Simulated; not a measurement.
# S6Cs4, a composed functional: a self-consistent calculation at fixed positions

Program: an electronic-structure code (development build), plane waves with its own PAW datasets. The cell is a slab in vacuum. It was generated, and needn't be a real material.

## Input

Lengths are in Å, energies in eV and positions fractional. Keys for the starting density, mixing and convergence are left out.

```yaml
crystal:
  lattice:
    - [6.495513, 0.0, 0.0]
    - [-2.211821, -6.084851, 0.0]
    - [0.0, 0.0, 19.927325]
  atoms:
    - { symbol: S, position: [0.205446, 0.781146, 0.107145] }
    - { symbol: S, position: [0.790796, 0.202301, 0.303688] }
    - { symbol: Cs, position: [0.90396, 0.106692, 0.119195] }
    - { symbol: Cs, position: [0.103831, 0.893396, 0.321155] }
    - { symbol: S, position: [0.38109, 0.043397, 0.165526] }
    - { symbol: S, position: [0.614294, 0.94147, 0.363582] }
    - { symbol: S, position: [0.944204, 0.61134, 0.164672] }
    - { symbol: S, position: [0.063343, 0.384351, 0.362361] }
    - { symbol: Cs, position: [0.432488, 0.5696, 0.230745] }
    - { symbol: Cs, position: [0.566209, 0.43941, 0.034683] }
kpoints:
  mp_grid: { grid: [3, 3, 1], shift: [0.5, 0.0, 0.0] }
magnetization:
  spin_polarized: false
scf:
  occupations: { method: gaussian, width: 0.0768 }
  lower_state_search: "off"
hamiltonian:
  pseudopotentials: { kind: paw }
  xc: { exchange: pbe, correlation: vwn5 }
basis:
  ecutwfc: 420
```

## Result

- Free energy: -28459.0523 eV per cell, -2845.9052 eV per atom (its zero depends on the PAW datasets)
- Energy extrapolated to zero smearing: -28459.0369 eV per cell
- Valence electrons: 72
- k-points at the start of the run: 5
- Spin: not polarised

Electrons near each atom are the smooth valence density's integral over a sphere (radii in Å: S 1.32, Cs 1.40). The spheres may overlap, only waves up to 11 Å⁻¹ are summed, and the values aren't ionic charges.

| Atom | Electrons |
|---|---|
| S 1 | 5.65 |
| S 2 | 5.50 |
| Cs 3 | 6.72 |
| Cs 4 | 6.74 |
| S 5 | 5.47 |
| S 6 | 5.37 |
| S 7 | 5.50 |
| S 8 | 5.33 |
| Cs 9 | 6.72 |
| Cs 10 | 6.68 |

Long-wave Fourier components of the smooth valence density, as its integral over the cell times exp(-iG·r), in electrons:

| h k l | d, Å | Re | Im |
|---|---|---|---|
| 0 0 1 | 19.927 | 12.8 | -52.8 |
| 0 0 2 | 9.964 | -15.2 | -7.65 |
| 0 0 3 | 6.642 | 5.82 | -9.35 |
| 1 0 0 | 6.105 | 3.24 | -0.68 |
| 0 1 0 | 6.085 | 2.70 | 0.87 |
| 1 0 1 | 5.837 | -6.13 | -5.04 |
| 1 0 -1 | 5.837 | -2.02 | 4.26 |
| 0 1 1 | 5.820 | -2.70 | -3.79 |
| 0 1 -1 | 5.820 | -6.94 | 4.95 |
| 1 -1 0 | 5.311 | -5.70 | 0.80 |
| 1 0 2 | 5.205 | -6.39 | 5.17 |
| 1 0 -2 | 5.205 | -0.52 | 1.47 |
| 0 1 2 | 5.193 | -0.66 | -0.57 |
| 0 1 -2 | 5.193 | -6.75 | -5.94 |

This state isn't known to be the ground state.
